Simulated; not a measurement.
# Br2Zn2O4H8, r2SCAN: a self-consistent calculation at fixed positions

Program: an electronic-structure code (development build), plane waves with its own PAW datasets. The cell is a known structure type with other elements put in, at an estimated volume. It was generated, and needn't be a real material.

## Input

Lengths are in Å, energies in eV and positions fractional. Keys for the starting density, mixing and convergence are left out.

```yaml
crystal:
  lattice:
    - [5.331033, 0.0, 0.0]
    - [2.661423, 5.858112, 0.0]
    - [0.891845, 2.731178, 5.767365]
  atoms:
    - { symbol: Br, position: [0.25544, 0.12204, 0.23322] }
    - { symbol: Br, position: [0.74456, 0.87796, 0.76678] }
    - { symbol: Zn, position: [0.309, 0.378, 0.483] }
    - { symbol: Zn, position: [0.691, 0.622, 0.517] }
    - { symbol: O, position: [0.9858, 0.7182, 0.2951] }
    - { symbol: O, position: [0.0142, 0.2818, 0.7049] }
    - { symbol: O, position: [0.6131, 0.4807, 0.2914] }
    - { symbol: O, position: [0.3869, 0.5193, 0.7086] }
    - { symbol: H, position: [0.978946, 0.862133, 0.315071] }
    - { symbol: H, position: [0.021054, 0.137867, 0.684929] }
    - { symbol: H, position: [0.808113, 0.371732, 0.301509] }
    - { symbol: H, position: [0.191887, 0.628268, 0.698491] }
    - { symbol: H, position: [0.58352, 0.622471, 0.138905] }
    - { symbol: H, position: [0.41648, 0.377529, 0.861095] }
    - { symbol: H, position: [0.967163, 0.779301, 0.127484] }
    - { symbol: H, position: [0.032837, 0.220699, 0.872516] }
kpoints:
  mp_grid: { grid: [4, 4, 3], shift: [0.0, 0.5, 0.0] }
magnetization:
  spin_polarized: false
scf:
  occupations: { method: fermi_dirac, width: 0.0782 }
  lower_state_search: "off"
hamiltonian:
  pseudopotentials: { kind: paw }
  xc: r2scan
basis:
  ecutwfc: 500
```

## Result

- Free energy: -14638.4759 eV per cell, -914.9047 eV per atom (its zero depends on the PAW datasets)
- Energy extrapolated to zero smearing: -14638.4576 eV per cell
- Valence electrons: 70
- k-points at the start of the run: 24
- Spin: not polarised

Electrons near each atom are the smooth valence density's integral over a sphere (radii in Å: Br 1.40, Zn 1.40, O 0.95, H 0.66). The spheres may overlap, only waves up to 11 Å⁻¹ are summed, and the values aren't ionic charges.

| Atom | Electrons |
|---|---|
| Br 1 | 6.11 |
| Br 2 | 6.11 |
| Zn 3 | 11.41 |
| Zn 4 | 11.41 |
| O 5 | 6.06 |
| O 6 | 6.06 |
| O 7 | 6.06 |
| O 8 | 6.06 |
| H 9 | 1.02 |
| H 10 | 1.02 |
| H 11 | 1.03 |
| H 12 | 1.03 |
| H 13 | 1.02 |
| H 14 | 1.02 |
| H 15 | 1.02 |
| H 16 | 1.02 |

Long-wave Fourier components of the smooth valence density, as its integral over the cell times exp(-iG·r), in electrons:

| h k l | d, Å | Re | Im |
|---|---|---|---|
| 0 0 1 | 5.767 | -24.9 | 0.00 |
| 0 1 0 | 5.295 | -21.2 | 0.00 |
| 0 1 1 | 5.150 | 20.4 | 0.00 |
| 1 0 0 | 4.846 | -3.15 | 0.00 |
| 1 1 0 | 4.597 | -7.34 | 0.00 |
| 1 1 1 | 4.332 | 4.60 | 0.00 |
| 1 0 -1 | 3.815 | 6.49 | 0.00 |
| 1 0 1 | 3.614 | 4.79 | 0.00 |
| 0 1 -1 | 3.266 | 12.5 | 0.00 |
| 0 1 2 | 3.164 | -7.99 | 0.00 |
| 1 2 1 | 3.141 | -10.9 | 0.00 |
| 1 1 -1 | 3.139 | 4.01 | 0.00 |
| 1 -1 -1 | 3.053 | 4.88 | 0.00 |
| 1 -1 0 | 3.026 | 25.7 | 0.00 |

This state isn't known to be the ground state.
